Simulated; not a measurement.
# ThB6, a composed functional: a self-consistent calculation at fixed positions

Program: an electronic-structure code (development build), plane waves with its own PAW datasets. The cell is strained, with displaced atoms. It was generated, and needn't be a real material.

## Input

Lengths are in Å, energies in eV and positions fractional. Keys for the starting density, mixing and convergence are left out.

```yaml
crystal:
  lattice:
    - [4.050984, -0.088998, -0.000288]
    - [-0.088998, 4.088098, 0.003878]
    - [-0.000288, 0.003878, 4.083731]
  atoms:
    - { symbol: Th, position: [0.49097, 0.491176, 0.50436] }
    - { symbol: B, position: [0.292135, 0.011057, 0.997642] }
    - { symbol: B, position: [0.989858, 0.301891, 0.005756] }
    - { symbol: B, position: [0.716415, 0.005692, 0.000906] }
    - { symbol: B, position: [0.998198, 0.702844, 0.017604] }
    - { symbol: B, position: [0.001672, 0.982601, 0.289454] }
    - { symbol: B, position: [0.004033, 0.012989, 0.706538] }
kpoints:
  mp_grid: { grid: [5, 5, 5], shift: [0.0, 0.5, 0.5] }
magnetization:
  spin_polarized: false
scf:
  occupations: { method: fermi_dirac }
  lower_state_search: "off"
hamiltonian:
  pseudopotentials: { kind: paw }
  xc: { exchange: r2scan, correlation: pbe }
basis:
  ecutwfc: 500
```

## Result

- Free energy: -14185.5014 eV per cell, -2026.5002 eV per atom (its zero depends on the PAW datasets)
- Energy extrapolated to zero smearing: -14185.4718 eV per cell
- Valence electrons: 30
- k-points at the start of the run: 63
- Spin: not polarised

Electrons near each atom are the smooth valence density's integral over a sphere (radii in Å: Th 1.40, B 1.15). The spheres may overlap, only waves up to 11 Å⁻¹ are summed, and the values aren't ionic charges.

| Atom | Electrons |
|---|---|
| Th 1 | 8.53 |
| B 2 | 3.81 |
| B 3 | 3.88 |
| B 4 | 3.92 |
| B 5 | 3.87 |
| B 6 | 3.93 |
| B 7 | 3.78 |

Long-wave Fourier components of the smooth valence density, as its integral over the cell times exp(-iG·r), in electrons:

| h k l | d, Å | Re | Im |
|---|---|---|---|
| 0 1 0 | 4.085 | 0.64 | -0.50 |
| 0 0 1 | 4.084 | 0.84 | -0.13 |
| 1 0 0 | 4.048 | 0.96 | -0.25 |
| 1 -1 0 | 2.940 | 4.88 | -0.16 |
| 0 1 1 | 2.891 | 5.05 | 0.02 |
| 0 1 -1 | 2.885 | 4.26 | 0.08 |
| 1 0 -1 | 2.875 | 4.71 | 0.68 |
| 1 0 1 | 2.875 | 4.84 | 0.02 |
| 1 1 0 | 2.815 | 4.41 | 0.42 |
| 1 -1 -1 | 2.388 | -3.50 | -0.11 |
| 1 -1 1 | 2.385 | -3.96 | 0.07 |
| 1 1 1 | 2.319 | -3.02 | -0.11 |
| 1 1 -1 | 2.316 | -3.58 | -0.24 |
| 0 2 0 | 2.043 | 2.60 | 0.06 |

This state isn't known to be the ground state.
